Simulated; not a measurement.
# Rb2Cl6Pt, HSE06: a self-consistent calculation at fixed positions

Program: an electronic-structure code (development build), plane waves with its own PAW datasets. The cell is a known structure type with other elements put in, then strained and with its atoms displaced. It was generated, and needn't be a real material.

## Input

Lengths are in Å, energies in eV and positions fractional. Keys for the starting density, mixing and convergence are left out.

```yaml
crystal:
  lattice:
    - [0.037694, 5.017368, 5.225625]
    - [4.941782, 0.305463, 4.957856]
    - [5.195387, 5.003204, 0.051858]
  atoms:
    - { symbol: Rb, position: [0.248266, 0.25523, 0.247805] }
    - { symbol: Rb, position: [0.751902, 0.750076, 0.745398] }
    - { symbol: Cl, position: [0.240385, 0.237653, 0.765042] }
    - { symbol: Cl, position: [0.761018, 0.760965, 0.238788] }
    - { symbol: Cl, position: [0.760082, 0.241105, 0.235868] }
    - { symbol: Cl, position: [0.246552, 0.760936, 0.764304] }
    - { symbol: Cl, position: [0.246971, 0.752326, 0.245371] }
    - { symbol: Cl, position: [0.760834, 0.247093, 0.755256] }
    - { symbol: Pt, position: [0.005104, 0.985025, 0.009139] }
kpoints:
  mp_grid: { grid: [2, 2, 2], shift: [0, 0, 0] }
magnetization:
  spin_polarized: false
scf:
  occupations: { method: cold, width: 0.0755 }
hamiltonian:
  pseudopotentials: { kind: paw }
  xc: hse06
basis:
  ecutwfc: 420
```

## Result

The hybrid ran on the mesh above. Its free energy and density were then corrected to a 3×4×3 mesh, by adding the change that a PBE run showed between the two meshes.

- Free energy: -25556.9100 eV per cell, -2839.6567 eV per atom (its zero depends on the PAW datasets)
- Valence electrons: 78
- k-points at the start of the run: 8
- Spin: not polarised

Electrons near each atom are the smooth valence density's integral over a sphere (radii in Å: Rb 1.40, Cl 1.28, Pt 1.40). The spheres may overlap, only waves up to 11 Å⁻¹ are summed, and the values aren't ionic charges.

| Atom | Electrons |
|---|---|
| Rb 1 | 7.45 |
| Rb 2 | 7.45 |
| Cl 3 | 6.18 |
| Cl 4 | 6.21 |
| Cl 5 | 6.19 |
| Cl 6 | 6.22 |
| Cl 7 | 6.24 |
| Cl 8 | 6.20 |
| Pt 9 | 16.90 |

Long-wave Fourier components of the smooth valence density, as its integral over the cell times exp(-iG·r), in electrons:

| h k l | d, Å | Re | Im |
|---|---|---|---|
| 1 1 1 | 5.915 | 18.3 | -0.01 |
| 1 0 0 | 5.843 | 17.3 | -0.51 |
| 0 0 1 | 5.822 | 17.6 | -0.87 |
| 0 1 0 | 5.441 | 16.5 | 1.36 |
| 1 1 0 | 5.054 | 12.6 | 0.59 |
| 0 1 1 | 5.039 | 12.7 | 0.47 |
| 1 0 1 | 4.843 | 12.3 | -1.68 |
| 1 0 -1 | 3.653 | 13.9 | 0.01 |
| 2 1 1 | 3.619 | 13.8 | -0.14 |
| 1 1 2 | 3.603 | 13.8 | -0.12 |
| 1 2 1 | 3.490 | 13.5 | 1.24 |
| 1 -1 0 | 3.390 | 13.0 | -1.08 |
| 0 1 -1 | 3.386 | 13.0 | 1.22 |
| 2 1 0 | 3.115 | 10.2 | 0.29 |

This state isn't known to be the ground state.
